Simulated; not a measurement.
# Sn6Y, r2SCAN: a self-consistent calculation at fixed positions

Program: an electronic-structure code (development build), plane waves with its own PAW datasets. The cell is a crystal's, with a point defect. It was generated, and needn't be a real material.

## Input

Lengths are in Å, energies in eV and positions fractional. Keys for the starting density, mixing and convergence are left out.

```yaml
crystal:
  lattice:
    - [9.380742, -0.039008, -0.023972]
    - [-0.019504, 4.559377, -0.031553]
    - [-0.011986, -0.031553, 4.648041]
  atoms:
    - { symbol: Sn, position: [0.996008, 0.504504, 0.516494] }
    - { symbol: Sn, position: [0.498787, 0.498715, 0.502444] }
    - { symbol: Sn, position: [0.251665, 0.012966, 0.488816] }
    - { symbol: Sn, position: [0.749514, 0.993262, 0.489949] }
    - { symbol: Sn, position: [0.248412, 0.504657, 0.003272] }
    - { symbol: Sn, position: [0.750364, 0.495375, 0.987022] }
    - { symbol: "Y", position: [0.997635, 0.001192, 0.996136] }
kpoints:
  mp_grid: { grid: [2, 4, 4], shift: [0.5, 0.5, 0.0] }
magnetization:
  spin_polarized: false
scf:
  occupations: { method: gaussian, width: 0.0395 }
  lower_state_search: "off"
hamiltonian:
  pseudopotentials: { kind: paw }
  xc: r2scan
basis:
  ecutwfc: 500
```

## Result

- Free energy: -40092.3407 eV per cell, -5727.4772 eV per atom (its zero depends on the PAW datasets)
- Energy extrapolated to zero smearing: -40092.3383 eV per cell
- Valence electrons: 95
- k-points at the start of the run: 16
- Spin: not polarised

Electrons near each atom are the smooth valence density's integral over a sphere (radii in Å: Sn 1.40, Y 1.40). The spheres may overlap, only waves up to 11 Å⁻¹ are summed, and the values aren't ionic charges.

| Atom | Electrons |
|---|---|
| Sn 1 | 12.28 |
| Sn 2 | 12.07 |
| Sn 3 | 12.17 |
| Sn 4 | 12.19 |
| Sn 5 | 12.19 |
| Sn 6 | 12.19 |
| Y 7 | 8.87 |

Long-wave Fourier components of the smooth valence density, as its integral over the cell times exp(-iG·r), in electrons:

| h k l | d, Å | Re | Im |
|---|---|---|---|
| 1 0 0 | 9.380 | 9.94 | 0.38 |
| 2 0 0 | 4.690 | -14.0 | 0.94 |
| 0 0 1 | 4.648 | -13.9 | 0.69 |
| 0 1 0 | 4.559 | -13.9 | -0.25 |
| 1 0 -1 | 4.173 | 8.47 | -1.20 |
| 1 0 1 | 4.156 | 6.17 | 0.98 |
| 1 -1 0 | 4.114 | 7.40 | -0.36 |
| 1 1 0 | 4.087 | 6.01 | 0.29 |
| 2 0 -1 | 3.310 | -11.8 | -2.50 |
| 2 0 1 | 3.293 | -11.9 | 1.16 |
| 2 -1 0 | 3.283 | -11.8 | -0.62 |
| 0 1 -1 | 3.277 | -11.8 | 2.72 |
| 2 1 0 | 3.255 | -11.7 | 0.34 |
| 0 1 1 | 3.232 | -11.7 | -2.44 |

This state isn't known to be the ground state.
